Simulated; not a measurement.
# O12Sb2Mn, r2SCAN: a self-consistent calculation at fixed positions

Program: an electronic-structure code (development build), plane waves with its own PAW datasets. The cell is a known structure type with other elements put in, at an estimated volume. It was generated, and needn't be a real material.

## Input

Lengths are in Å, energies in eV and positions fractional. Keys for the starting density, mixing and convergence are left out.

```yaml
crystal:
  lattice:
    - [4.804542, 0.0, 0.0]
    - [2.376554, 4.573102, 0.0]
    - [0.119496, 2.503563, 7.859379]
  atoms:
    - { symbol: O, position: [0.958, 0.2364, 0.5706] }
    - { symbol: O, position: [0.042, 0.7636, 0.4294] }
    - { symbol: O, position: [0.975, 0.2397, 0.8626] }
    - { symbol: O, position: [0.025, 0.7603, 0.1374] }
    - { symbol: Sb, position: [0.23136, 0.99248, 0.76257] }
    - { symbol: Sb, position: [0.76864, 0.00752, 0.23743] }
    - { symbol: O, position: [0.519, 0.7717, 0.9325] }
    - { symbol: O, position: [0.481, 0.2283, 0.0675] }
    - { symbol: Mn, position: [0.5, 0.5, 0.5] }
    - { symbol: O, position: [0.4715, 0.7789, 0.631] }
    - { symbol: O, position: [0.5285, 0.2211, 0.369] }
    - { symbol: O, position: [0.05, 0.7649, 0.7903] }
    - { symbol: O, position: [0.95, 0.2351, 0.2097] }
    - { symbol: O, position: [0.4104, 0.232, 0.6904] }
    - { symbol: O, position: [0.5896, 0.768, 0.3096] }
kpoints:
  mp_grid: { grid: [4, 4, 3], shift: [0.0, 0.0, 0.0] }
magnetization:
  spin_polarized: false
scf:
  occupations: { method: fermi_dirac }
  lower_state_search: "off"
hamiltonian:
  pseudopotentials: { kind: paw }
  xc: r2scan
basis:
  ecutwfc: 500
```

## Result

- Free energy: -23680.1503 eV per cell, -1578.6767 eV per atom (its zero depends on the PAW datasets)
- Energy extrapolated to zero smearing: -23679.8131 eV per cell
- Valence electrons: 117
- k-points at the start of the run: 26
- Spin: not polarised

Electrons near each atom are the smooth valence density's integral over a sphere (radii in Å: O 0.95, Sb 1.40, Mn 1.40). The spheres may overlap, only waves up to 11 Å⁻¹ are summed, and the values aren't ionic charges.

| Atom | Electrons |
|---|---|
| O 1 | 5.66 |
| O 2 | 5.66 |
| O 3 | 5.61 |
| O 4 | 5.61 |
| Sb 5 | 16.84 |
| Sb 6 | 16.84 |
| O 7 | 5.61 |
| O 8 | 5.61 |
| Mn 9 | 14.97 |
| O 10 | 5.68 |
| O 11 | 5.68 |
| O 12 | 5.58 |
| O 13 | 5.58 |
| O 14 | 5.68 |
| O 15 | 5.68 |

Long-wave Fourier components of the smooth valence density, as its integral over the cell times exp(-iG·r), in electrons:

| h k l | d, Å | Re | Im |
|---|---|---|---|
| 0 0 1 | 7.859 | -13.2 | 0.00 |
| 0 1 1 | 4.422 | 12.3 | 0.00 |
| 0 1 0 | 4.357 | 16.9 | 0.00 |
| 1 0 0 | 4.226 | -8.49 | 0.00 |
| 1 1 0 | 4.188 | 16.1 | 0.00 |
| 1 1 1 | 3.971 | 15.2 | 0.00 |
| 1 0 -1 | 3.946 | -14.6 | 0.00 |
| 0 0 2 | 3.930 | -14.5 | 0.00 |
| 1 0 1 | 3.532 | 37.5 | 0.00 |
| 0 1 2 | 3.493 | -37.4 | 0.00 |
| 1 1 -1 | 3.472 | -36.6 | 0.00 |
| 0 1 -1 | 3.398 | 12.4 | 0.00 |
| 1 1 2 | 3.127 | 11.8 | 0.00 |
| 1 0 -2 | 3.089 | -14.2 | 0.00 |

This state isn't known to be the ground state.
